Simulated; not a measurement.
# Se4Cu2Na2, r2SCAN with spin-orbit coupling: a self-consistent calculation at fixed positions

Program: an electronic-structure code (development build), plane waves with its own PAW datasets. The cell is a known structure type with other elements put in, at an estimated volume. It was generated, and needn't be a real material.

## Input

Lengths are in Å, energies in eV and positions fractional. Keys for the starting density, mixing and convergence are left out.

```yaml
crystal:
  lattice:
    - [1.725119, 2.987989, 0.0]
    - [-1.725119, 2.987989, 0.0]
    - [0.0, 0.0, 15.252113]
  atoms:
    - { symbol: Se, position: [0.3333, 0.3334, 0.141] }
    - { symbol: Se, position: [0.6666, 0.6667, 0.641] }
    - { symbol: Se, position: [0.3333, 0.3334, 0.359] }
    - { symbol: Se, position: [0.6667, 0.6667, 0.859] }
    - { symbol: Cu, position: [0.0, 0.0, 0.25], spin: 1, spin_axis: [0.0, 0.0, 1.0] }
    - { symbol: Cu, position: [0.0, 0.0, 0.75], spin: 1, spin_axis: [0.0, 0.0, 1.0] }
    - { symbol: Na, position: [0.0, 0.0, 0.0] }
    - { symbol: Na, position: [0.0, 0.0, 0.5] }
kpoints:
  mp_grid: { grid: [6, 6, 2], shift: [0.0, 0.0, 0.5] }
magnetization:
  noncollinear: true
  spin_orbit: true
scf:
  occupations: { method: fermi_dirac }
hamiltonian:
  pseudopotentials: { kind: paw_fr }
  xc: r2scan
basis:
  ecutwfc: 500
```

## Result

- Free energy: -38138.1734 eV per cell, -4767.2717 eV per atom (its zero depends on the PAW datasets)
- Energy extrapolated to zero smearing: -38138.0977 eV per cell
- Valence electrons: 120
- k-points at the start of the run: 42
- Spin: spinor wavefunctions, with every site's spin moment under 0.01 μB

Electrons near each atom are the smooth valence density's integral over a sphere (radii in Å: Se 1.40, Cu 1.40, Na 1.40). The spheres may overlap, only waves up to 11 Å⁻¹ are summed, and the values aren't ionic charges.

| Atom | Electrons |
|---|---|
| Se 1 | 15.00 |
| Se 2 | 15.00 |
| Se 3 | 15.00 |
| Se 4 | 15.00 |
| Cu 5 | 18.41 |
| Cu 6 | 18.41 |
| Na 7 | 8.29 |
| Na 8 | 8.29 |

Long-wave Fourier components of the smooth valence density, as its integral over the cell times exp(-iG·r), in electrons:

| h k l | d, Å | Re | Im |
|---|---|---|---|
| 0 0 2 | 7.626 | -31.3 | 0.00 |
| 0 0 4 | 3.813 | 0.41 | 0.00 |
| 0 1 0 | 2.988 | 20.6 | 0.01 |
| 1 0 0 | 2.988 | 20.6 | 0.00 |
| 1 1 0 | 2.988 | 20.6 | 0.00 |
| 0 1 1 | 2.932 | -28.8 | 0.01 |
| 0 1 -1 | 2.932 | 28.8 | -0.01 |
| 1 0 1 | 2.932 | -28.8 | 0.00 |
| 1 0 -1 | 2.932 | 28.8 | 0.01 |
| 1 1 1 | 2.932 | 28.8 | 0.00 |
| 1 1 -1 | 2.932 | -28.8 | 0.01 |
| 0 1 2 | 2.782 | -11.1 | 0.00 |
| 0 1 -2 | 2.782 | -11.1 | 0.00 |
| 1 0 2 | 2.782 | -11.1 | 0.01 |

This state isn't known to be the ground state.
